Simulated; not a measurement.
# Sm3Ge3Mg3, a composed functional: a self-consistent calculation at fixed positions

Program: an electronic-structure code (development build), plane waves with its own PAW datasets. The cell is a known structure type with other elements put in, then strained and with its atoms displaced. It was generated, and needn't be a real material.

## Input

Lengths are in Å, energies in eV and positions fractional. Keys for the starting density, mixing and convergence are left out.

```yaml
crystal:
  lattice:
    - [3.831551, 6.159089, 0.052638]
    - [-3.759936, 6.117742, 0.030575]
    - [0.01363, 0.029679, 4.649113]
  atoms:
    - { symbol: Sm, position: [0.598085, 0.412209, 0.956903] }
    - { symbol: Sm, position: [0.420621, 0.010243, 0.026235] }
    - { symbol: Sm, position: [0.981487, 0.563817, 0.961356] }
    - { symbol: Ge, position: [0.053201, 0.962134, 0.029582] }
    - { symbol: Mg, position: [0.254868, 0.758749, 0.481942] }
    - { symbol: Mg, position: [0.777501, 0.992132, 0.476447] }
    - { symbol: Mg, position: [0.996156, 0.225058, 0.484971] }
    - { symbol: Ge, position: [0.316705, 0.325181, 0.4852] }
    - { symbol: Ge, position: [0.650187, 0.635991, 0.486665] }
kpoints:
  mp_grid: { grid: [3, 3, 4], shift: [0.5, 0.0, 0.0] }
magnetization:
  spin_polarized: false
scf:
  occupations: { method: fermi_dirac, width: 0.015 }
  lower_state_search: standard
hamiltonian:
  pseudopotentials: { kind: paw }
  xc: { exchange: r2scan, correlation: pbe }
basis:
  ecutwfc: 500
```

## Result

- Free energy: -43447.8114 eV per cell, -4827.5346 eV per atom (its zero depends on the PAW datasets)
- Energy extrapolated to zero smearing: -43447.8094 eV per cell
- Valence electrons: 120
- k-points at the start of the run: 19
- Spin: not polarised

Electrons near each atom are the smooth valence density's integral over a sphere (radii in Å: Sm 1.40, Ge 1.40, Mg 1.40). The spheres may overlap, only waves up to 11 Å⁻¹ are summed, and the values aren't ionic charges.

| Atom | Electrons |
|---|---|
| Sm 1 | 13.73 |
| Sm 2 | 13.74 |
| Sm 3 | 13.72 |
| Ge 4 | 13.03 |
| Mg 5 | 9.02 |
| Mg 6 | 8.89 |
| Mg 7 | 9.01 |
| Ge 8 | 12.98 |
| Ge 9 | 13.08 |

Long-wave Fourier components of the smooth valence density, as its integral over the cell times exp(-iG·r), in electrons:

| h k l | d, Å | Re | Im |
|---|---|---|---|
| 1 0 0 | 6.489 | 0.07 | -2.53 |
| 0 1 0 | 6.424 | -1.47 | -0.91 |
| 1 1 0 | 6.138 | 1.71 | -7.18 |
| 0 0 1 | 4.649 | -2.11 | -3.16 |
| 1 0 1 | 3.800 | 1.65 | -0.55 |
| 1 -1 0 | 3.796 | 12.4 | -11.8 |
| 0 1 1 | 3.770 | 6.57 | -7.10 |
| 0 1 -1 | 3.763 | 4.85 | 10.3 |
| 1 0 -1 | 3.758 | 8.39 | -0.26 |
| 1 1 1 | 3.729 | -0.25 | -0.76 |
| 1 1 -1 | 3.683 | 2.13 | 0.00 |
| 2 1 0 | 3.619 | 11.7 | 6.05 |
| 1 2 0 | 3.585 | 14.6 | 6.54 |
| 2 0 0 | 3.244 | 8.25 | -3.99 |

This state isn't known to be the ground state.
